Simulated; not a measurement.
# Eu2Mn2F4, PBE: a self-consistent calculation at fixed positions

Program: an electronic-structure code (development build), plane waves with its own PAW datasets. The cell is disordered. It was generated, and needn't be a real material.

## Input

Lengths are in Å, energies in eV and positions fractional. Keys for the starting density, mixing and convergence are left out.

```yaml
crystal:
  lattice:
    - [4.305371, -0.609516, -0.223672]
    - [-1.024583, 5.927214, -0.853631]
    - [0.532474, -0.699423, 5.806387]
  atoms:
    - { symbol: Eu, position: [0.69468, 0.815911, 0.860418] }
    - { symbol: Eu, position: [0.168081, 0.533833, 0.35959] }
    - { symbol: Mn, position: [0.198932, 0.313599, 0.816342] }
    - { symbol: Mn, position: [0.651637, 0.133639, 0.528916] }
    - { symbol: F, position: [0.413652, 0.184742, 0.166728] }
    - { symbol: F, position: [0.759425, 0.750765, 0.274455] }
    - { symbol: F, position: [0.132523, 0.956829, 0.568739] }
    - { symbol: F, position: [0.118591, 0.094881, 0.355374] }
kpoints:
  mp_grid: { grid: [4, 3, 3], shift: [0.0, 0.5, 0.5] }
magnetization:
  spin_polarized: false
scf:
  occupations: { method: fermi_dirac }
  lower_state_search: "off"
hamiltonian:
  pseudopotentials: { kind: paw }
  xc: pbe
basis:
  ecutwfc: 420
```

## Result

- Free energy: -28544.0270 eV per cell, -3568.0034 eV per atom (its zero depends on the PAW datasets)
- Energy extrapolated to zero smearing: -28543.0599 eV per cell
- Valence electrons: 92
- k-points at the start of the run: 19
- Spin: not polarised

Electrons near each atom are the smooth valence density's integral over a sphere (radii in Å: Eu 1.40, Mn 1.40, F 0.96). The spheres may overlap, only waves up to 11 Å⁻¹ are summed, and the values aren't ionic charges.

| Atom | Electrons |
|---|---|
| Eu 1 | 14.65 |
| Eu 2 | 14.66 |
| Mn 3 | 14.05 |
| Mn 4 | 14.03 |
| F 5 | 6.65 |
| F 6 | 6.67 |
| F 7 | 6.73 |
| F 8 | 6.74 |

Long-wave Fourier components of the smooth valence density, as its integral over the cell times exp(-iG·r), in electrons:

| h k l | d, Å | Re | Im |
|---|---|---|---|
| 0 0 1 | 5.652 | -15.3 | 0.12 |
| 0 1 0 | 5.593 | 9.81 | -7.99 |
| 0 1 -1 | 4.641 | -9.64 | 0.26 |
| 1 0 0 | 4.157 | 2.40 | -6.44 |
| 1 -1 0 | 3.932 | 13.3 | 13.5 |
| 0 1 1 | 3.533 | -3.39 | 11.4 |
| 1 -1 1 | 3.505 | 7.15 | 11.1 |
| 1 0 -1 | 3.392 | -1.53 | 5.59 |
| 1 0 1 | 3.307 | -11.4 | 0.31 |
| 1 -1 -1 | 3.007 | 25.6 | -2.58 |
| 1 1 0 | 2.949 | -24.1 | 16.1 |
| 0 1 -2 | 2.846 | 19.0 | 8.23 |
| 0 0 2 | 2.826 | -6.59 | 19.7 |
| 0 2 -1 | 2.823 | 4.00 | 26.6 |

This state isn't known to be the ground state.
